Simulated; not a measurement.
# KZn4C3, revPBE: a self-consistent calculation at fixed positions

Program: an electronic-structure code (development build), plane waves with its own PAW datasets. The cell is a known structure type with other elements put in, at an estimated volume. It was generated, and needn't be a real material.

## Input

Lengths are in Å, energies in eV and positions fractional. Keys for the starting density, mixing and convergence are left out.

```yaml
crystal:
  lattice:
    - [3.715909, 0.0, 0.0]
    - [-1.857955, 3.218073, 0.0]
    - [0.0, -2.145379, 10.466594]
  atoms:
    - { symbol: K, position: [0.5, 0.0, 0.5] }
    - { symbol: Zn, position: [0.30324, 0.60648, 0.90972] }
    - { symbol: Zn, position: [0.69676, 0.39352, 0.09028] }
    - { symbol: Zn, position: [0.08656, 0.17312, 0.25968] }
    - { symbol: Zn, position: [0.91344, 0.82688, 0.74032] }
    - { symbol: C, position: [0.23407, 0.46814, 0.70221] }
    - { symbol: C, position: [0.76593, 0.53186, 0.29779] }
    - { symbol: C, position: [0.0, 0.0, 0.0] }
kpoints:
  mp_grid: { grid: [6, 6, 2], shift: [0.0, 0.0, 0.5] }
magnetization:
  spin_polarized: false
scf:
  occupations: { method: fermi_dirac }
  lower_state_search: "off"
hamiltonian:
  pseudopotentials: { kind: paw }
  xc: revpbe
basis:
  ecutwfc: 420
```

## Result

- Free energy: -15580.3630 eV per cell, -1947.5454 eV per atom (its zero depends on the PAW datasets)
- Energy extrapolated to zero smearing: -15580.2905 eV per cell
- Valence electrons: 69
- k-points at the start of the run: 21
- Spin: not polarised

Electrons near each atom are the smooth valence density's integral over a sphere (radii in Å: K 1.40, Zn 1.40, C 1.06). The spheres may overlap, only waves up to 11 Å⁻¹ are summed, and the values aren't ionic charges.

| Atom | Electrons |
|---|---|
| K 1 | 7.92 |
| Zn 2 | 11.30 |
| Zn 3 | 11.30 |
| Zn 4 | 11.39 |
| Zn 5 | 11.39 |
| C 6 | 3.48 |
| C 7 | 3.48 |
| C 8 | 3.46 |

Long-wave Fourier components of the smooth valence density, as its integral over the cell times exp(-iG·r), in electrons:

| h k l | d, Å | Re | Im |
|---|---|---|---|
| 0 0 1 | 10.467 | 11.2 | 0.00 |
| 0 0 2 | 5.233 | -7.13 | 0.00 |
| 0 0 3 | 3.489 | 2.39 | 0.00 |
| 1 -1 0 | 3.201 | 6.75 | 0.00 |
| 0 1 -1 | 3.201 | 6.75 | 0.00 |
| 1 0 0 | 3.201 | 6.75 | 0.00 |
| 1 -1 1 | 3.152 | -2.65 | 0.00 |
| 0 1 0 | 3.152 | -2.65 | 0.00 |
| 1 0 -1 | 3.152 | -2.65 | 0.00 |
| 0 1 -2 | 2.978 | 5.98 | 0.00 |
| 1 0 1 | 2.978 | 5.98 | 0.00 |
| 1 -1 -1 | 2.978 | 5.98 | 0.00 |
| 1 -1 2 | 2.864 | -31.7 | 0.00 |
| 0 1 1 | 2.864 | -31.7 | 0.00 |

This state isn't known to be the ground state.
